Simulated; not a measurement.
# Mg2Mo2N4, PBE: a self-consistent calculation at fixed positions

Program: an electronic-structure code (development build), plane waves with its own PAW datasets. The cell is strained, with displaced atoms. It was generated, and needn't be a real material.

## Input

Lengths are in Å, energies in eV and positions fractional. Keys for the starting density, mixing and convergence are left out.

```yaml
crystal:
  lattice:
    - [2.913271, 0.005448, -0.00255]
    - [-1.451912, 2.518648, 0.003323]
    - [-0.009242, 0.008571, 10.587011]
  atoms:
    - { symbol: Mg, position: [0.96661, 0.036272, 0.98116] }
    - { symbol: Mg, position: [0.9706, 0.01948, 0.495321] }
    - { symbol: Mo, position: [0.244331, 0.604495, 0.759935] }
    - { symbol: Mo, position: [0.650753, 0.352005, 0.243679] }
    - { symbol: "N", position: [0.362739, 0.690782, 0.152733] }
    - { symbol: "N", position: [0.68953, 0.372028, 0.634358] }
    - { symbol: "N", position: [0.304232, 0.6798, 0.360482] }
    - { symbol: "N", position: [0.706304, 0.377341, 0.85609] }
kpoints:
  mp_grid: { grid: [7, 7, 2], shift: [0.5, 0.0, 0.0] }
magnetization:
  spin_polarized: false
scf:
  occupations: { method: fermi_dirac }
  lower_state_search: "off"
hamiltonian:
  pseudopotentials: { kind: paw }
  xc: pbe
basis:
  ecutwfc: 420
```

## Result

- Free energy: -15297.9080 eV per cell, -1912.2385 eV per atom (its zero depends on the PAW datasets)
- Energy extrapolated to zero smearing: -15297.8931 eV per cell
- Valence electrons: 68
- k-points at the start of the run: 50
- Spin: not polarised

Electrons near each atom are the smooth valence density's integral over a sphere (radii in Å: Mg 1.40, Mo 1.40, N 1.02). The spheres may overlap, only waves up to 11 Å⁻¹ are summed, and the values aren't ionic charges.

| Atom | Electrons |
|---|---|
| Mg 1 | 9.54 |
| Mg 2 | 9.49 |
| Mo 3 | 14.01 |
| Mo 4 | 13.89 |
| N 5 | 5.27 |
| N 6 | 5.02 |
| N 7 | 5.08 |
| N 8 | 5.47 |

Long-wave Fourier components of the smooth valence density, as the integral over the cell of the density times exp(-iG·r), in electrons:

| h k l | d, Å | Re | Im |
|---|---|---|---|
| 0 0 1 | 10.587 | 0.71 | 0.57 |
| 0 0 2 | 5.293 | -9.27 | 3.13 |
| 0 0 3 | 3.529 | -3.87 | 2.96 |
| 0 0 4 | 2.647 | 14.6 | 3.45 |
| 1 0 0 | 2.527 | 4.67 | 2.00 |
| 0 1 0 | 2.521 | -2.33 | -2.25 |
| 1 -1 0 | 2.518 | 0.17 | 3.03 |
| 1 0 -1 | 2.458 | -3.36 | -4.82 |
| 1 0 1 | 2.457 | 2.44 | 5.64 |
| 0 1 1 | 2.454 | -1.60 | -2.53 |
| 0 1 -1 | 2.452 | 0.77 | 1.27 |
| 1 -1 -1 | 2.451 | 2.98 | 1.98 |
| 1 -1 1 | 2.449 | -3.44 | 0.33 |
| 1 0 -2 | 2.281 | 14.8 | 0.57 |

This state isn't known to be the ground state.
